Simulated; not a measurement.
# B2Al2O6, PBE: a self-consistent calculation at fixed positions

Program: an electronic-structure code (development build), plane waves with its own PAW datasets. The cell is a known structure type with other elements put in, then strained and with its atoms displaced. It was generated, and needn't be a real material.

## Input

Lengths are in Å, energies in eV and positions fractional. Keys for the starting density, mixing and convergence are left out.

```yaml
crystal:
  lattice:
    - [2.369026, 4.039996, -0.128273]
    - [-2.408362, 4.062707, -0.044281]
    - [-0.074603, -2.80494, 5.012985]
  atoms:
    - { symbol: B, position: [0.250009, 0.253901, 0.752756] }
    - { symbol: B, position: [0.753815, 0.768804, 0.265106] }
    - { symbol: Al, position: [0.006741, 0.99234, 0.001215] }
    - { symbol: Al, position: [0.502102, 0.486012, 0.494769] }
    - { symbol: O, position: [0.548627, 0.947318, 0.73984] }
    - { symbol: O, position: [0.255217, 0.535686, 0.747867] }
    - { symbol: O, position: [0.941347, 0.237507, 0.746539] }
    - { symbol: O, position: [0.445118, 0.050292, 0.250576] }
    - { symbol: O, position: [0.749258, 0.45922, 0.248877] }
    - { symbol: O, position: [0.026204, 0.769399, 0.253313] }
kpoints:
  mp_grid: { grid: [5, 5, 4], shift: [0.0, 0.0, 0.5] }
magnetization:
  spin_polarized: false
scf:
  occupations: { method: fermi_dirac }
  lower_state_search: "off"
hamiltonian:
  pseudopotentials: { kind: paw }
  xc: pbe
basis:
  ecutwfc: 420
```

## Result

- Free energy: -4801.8108 eV per cell, -480.1811 eV per atom (its zero depends on the PAW datasets)
- Energy extrapolated to zero smearing: -4801.8108 eV per cell
- Valence electrons: 48
- k-points at the start of the run: 50
- Spin: not polarised

Electrons near each atom are the smooth valence density's integral over a sphere (radii in Å: B 1.15, Al 1.40, O 0.95). The spheres may overlap, only waves up to 11 Å⁻¹ are summed, and the values aren't ionic charges.

| Atom | Electrons |
|---|---|
| B 1 | 4.77 |
| B 2 | 5.25 |
| Al 3 | 2.38 |
| Al 4 | 2.32 |
| O 5 | 5.83 |
| O 6 | 5.89 |
| O 7 | 5.82 |
| O 8 | 5.89 |
| O 9 | 5.82 |
| O 10 | 5.94 |

Long-wave Fourier components of the smooth valence density, as its integral over the cell times exp(-iG·r), in electrons:

| h k l | d, Å | Re | Im |
|---|---|---|---|
| 0 0 1 | 4.950 | -0.79 | -0.06 |
| 0 1 0 | 3.991 | 0.94 | -0.17 |
| 1 1 -1 | 3.949 | 0.60 | -0.89 |
| 1 0 0 | 3.895 | -0.04 | 0.85 |
| 1 0 -1 | 3.667 | -5.57 | 0.29 |
| 0 1 -1 | 3.597 | -6.18 | 0.29 |
| 1 1 0 | 3.493 | -5.30 | 0.27 |
| 1 1 -2 | 2.796 | 6.06 | -0.45 |
| 0 1 1 | 2.774 | 5.91 | -0.55 |
| 1 0 1 | 2.682 | 5.78 | -0.52 |
| 0 0 2 | 2.475 | -24.9 | -0.45 |
| 1 0 -2 | 2.466 | -0.08 | -1.03 |
| 0 1 -2 | 2.401 | -0.37 | 0.33 |
| 1 -1 0 | 2.388 | -7.35 | -0.15 |

This state isn't known to be the ground state.
